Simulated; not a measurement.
# PtNiF6, PBE +U: a self-consistent calculation at fixed positions

Program: an electronic-structure code (development build), plane waves with its own PAW datasets. The cell is a known structure type with other elements put in, then strained and with its atoms displaced. It was generated, and needn't be a real material.

## Input

Lengths are in Å, energies in eV and positions fractional. Keys for the starting density, mixing and convergence are left out.

```yaml
crystal:
  lattice:
    - [5.042336, -0.008502, -0.016693]
    - [-2.528532, 4.340104, -0.02156]
    - [-0.01046, -2.922359, 4.637136]
  atoms:
    - { symbol: Pt, position: [0.002102, 0.005129, 0.997174] }
    - { symbol: Ni, position: [0.518665, 0.012027, 0.490378] }
    - { symbol: F, position: [0.253958, 0.899486, 0.753038] }
    - { symbol: F, position: [0.889759, 0.142442, 0.772285] }
    - { symbol: F, position: [0.637046, 0.504084, 0.743135] }
    - { symbol: F, position: [0.761999, 0.13276, 0.251159] }
    - { symbol: F, position: [0.116347, 0.906087, 0.24384] }
    - { symbol: F, position: [0.359418, 0.484831, 0.233747] }
kpoints:
  mp_grid: { grid: [4, 5, 4], shift: [0.5, 0.0, 0.0] }
magnetization:
  spin_polarized: true
scf:
  occupations: { method: fermi_dirac }
hamiltonian:
  pseudopotentials: { kind: paw }
  xc: pbe
  hubbard:
    projectors: all-electron-ortho-atomic
    sites: [{ species: Ni, l: d, u_eff: 3.16 }]
basis:
  ecutwfc: 420
```

## Result

- Free energy: -23207.0115 eV per cell, -2900.8764 eV per atom (its zero depends on the PAW datasets)
- Energy extrapolated to zero smearing: -23207.0114 eV per cell
- Valence electrons: 78
- k-points at the start of the run: 40
- Spin: collinear
- Total spin moment of the cell: about 2.0 μB

Electrons near each atom are the smooth valence density's integral over a sphere (radii in Å: Pt 1.40, Ni 1.38, F 0.96). The spheres may overlap, only waves up to 11 Å⁻¹ are summed, and the values aren't ionic charges. The spin moments are the program's own, from other spheres that don't overlap.

| Atom | Electrons | Spin moment, μB |
|---|---|---|
| Pt 1 | 18.08 | 0.03 |
| Ni 2 | 17.59 | 1.66 |
| F 3 | 6.73 | 0.02 |
| F 4 | 6.78 | 0.03 |
| F 5 | 6.76 | 0.04 |
| F 6 | 6.75 | 0.03 |
| F 7 | 6.81 | 0.03 |
| F 8 | 6.79 | 0.02 |

Eigenvalues of the Hubbard occupation matrices (spin up; spin down):

- Ni 2 3d: 0.98 0.99 1.00 1.00 1.00; 0.12 0.13 0.99 0.99 1.00

Long-wave Fourier components of the smooth valence density, as its integral over the cell times exp(-iG·r), in electrons:

| h k l | d, Å | Re | Im |
|---|---|---|---|
| 0 0 1 | 4.617 | 0.07 | -0.69 |
| 1 -1 0 | 4.162 | 0.10 | 0.45 |
| 0 1 -1 | 4.154 | -0.50 | 1.40 |
| 1 0 0 | 4.137 | 0.00 | 1.31 |
| 1 0 -1 | 3.706 | 32.1 | -2.78 |
| 1 -1 1 | 3.695 | 32.9 | 0.54 |
| 0 1 0 | 3.652 | 32.1 | -4.12 |
| 0 1 -2 | 2.724 | 16.1 | -3.28 |
| 1 -1 -1 | 2.711 | 17.3 | 0.76 |
| 1 0 1 | 2.693 | 18.4 | -1.58 |
| 2 -1 0 | 2.521 | 9.09 | -2.55 |
| 1 -2 1 | 2.511 | 7.20 | -0.13 |
| 1 1 -1 | 2.504 | 6.63 | -2.53 |
| 1 0 -2 | 2.350 | -3.08 | 1.08 |

This state isn't known to be the ground state.
